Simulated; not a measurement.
# LaB6, a composed functional: a self-consistent calculation at fixed positions

Program: an electronic-structure code (development build), plane waves with its own PAW datasets. The cell is strained, with displaced atoms. It was generated, and needn't be a real material.

## Input

Lengths are in Å, energies in eV and positions fractional. Keys for the starting density, mixing and convergence are left out.

```yaml
crystal:
  lattice:
    - [4.181206, -0.009365, -0.037651]
    - [-0.009365, 4.020444, -0.231106]
    - [-0.037651, -0.231106, 4.093312]
  atoms:
    - { symbol: La, position: [0.001317, 0.997386, 0.001447] }
    - { symbol: B, position: [0.186723, 0.511674, 0.511353] }
    - { symbol: B, position: [0.504661, 0.209757, 0.496207] }
    - { symbol: B, position: [0.81105, 0.505847, 0.501485] }
    - { symbol: B, position: [0.492571, 0.811155, 0.470324] }
    - { symbol: B, position: [0.492132, 0.523111, 0.200031] }
    - { symbol: B, position: [0.527571, 0.499087, 0.797154] }
kpoints:
  mp_grid: { grid: [4, 5, 5], shift: [0.5, 0.0, 0.0] }
magnetization:
  spin_polarized: false
scf:
  occupations: { method: gaussian, width: 0.0151 }
  lower_state_search: "off"
hamiltonian:
  pseudopotentials: { kind: paw }
  xc: { exchange: { pbe: 0.82, b88: 0.18 }, correlation: pbesol }
basis:
  ecutwfc: 420
```

## Result

- Free energy: -7207.5037 eV per cell, -1029.6434 eV per atom (its zero depends on the PAW datasets)
- Energy extrapolated to zero smearing: -7207.5037 eV per cell
- Valence electrons: 29
- k-points at the start of the run: 50
- Spin: not polarised

Electrons near each atom are the smooth valence density's integral over a sphere (radii in Å: La 1.40, B 1.15). The spheres may overlap, only waves up to 11 Å⁻¹ are summed, and the values aren't ionic charges.

| Atom | Electrons |
|---|---|
| La 1 | 8.27 |
| B 2 | 3.57 |
| B 3 | 3.75 |
| B 4 | 3.68 |
| B 5 | 3.77 |
| B 6 | 3.74 |
| B 7 | 3.65 |

Long-wave Fourier components of the smooth valence density, as its integral over the cell times exp(-iG·r), in electrons:

| h k l | d, Å | Re | Im |
|---|---|---|---|
| 1 0 0 | 4.181 | -0.41 | 0.18 |
| 0 0 1 | 4.073 | -0.74 | -0.32 |
| 0 1 0 | 4.001 | -0.70 | 0.52 |
| 0 1 -1 | 3.032 | 4.78 | 0.37 |
| 1 0 -1 | 2.945 | 4.97 | -0.31 |
| 1 -1 0 | 2.899 | 4.37 | -0.24 |
| 1 0 1 | 2.890 | 4.34 | 0.36 |
| 1 1 0 | 2.882 | 4.62 | -0.26 |
| 0 1 1 | 2.705 | 4.47 | -0.20 |
| 1 1 -1 | 2.465 | 4.96 | -0.15 |
| 1 -1 1 | 2.443 | 5.41 | 0.11 |
| 1 -1 -1 | 2.288 | 3.60 | 0.04 |
| 1 1 1 | 2.254 | 3.52 | -0.11 |
| 2 0 0 | 2.090 | 3.43 | -0.18 |

This state isn't known to be the ground state.
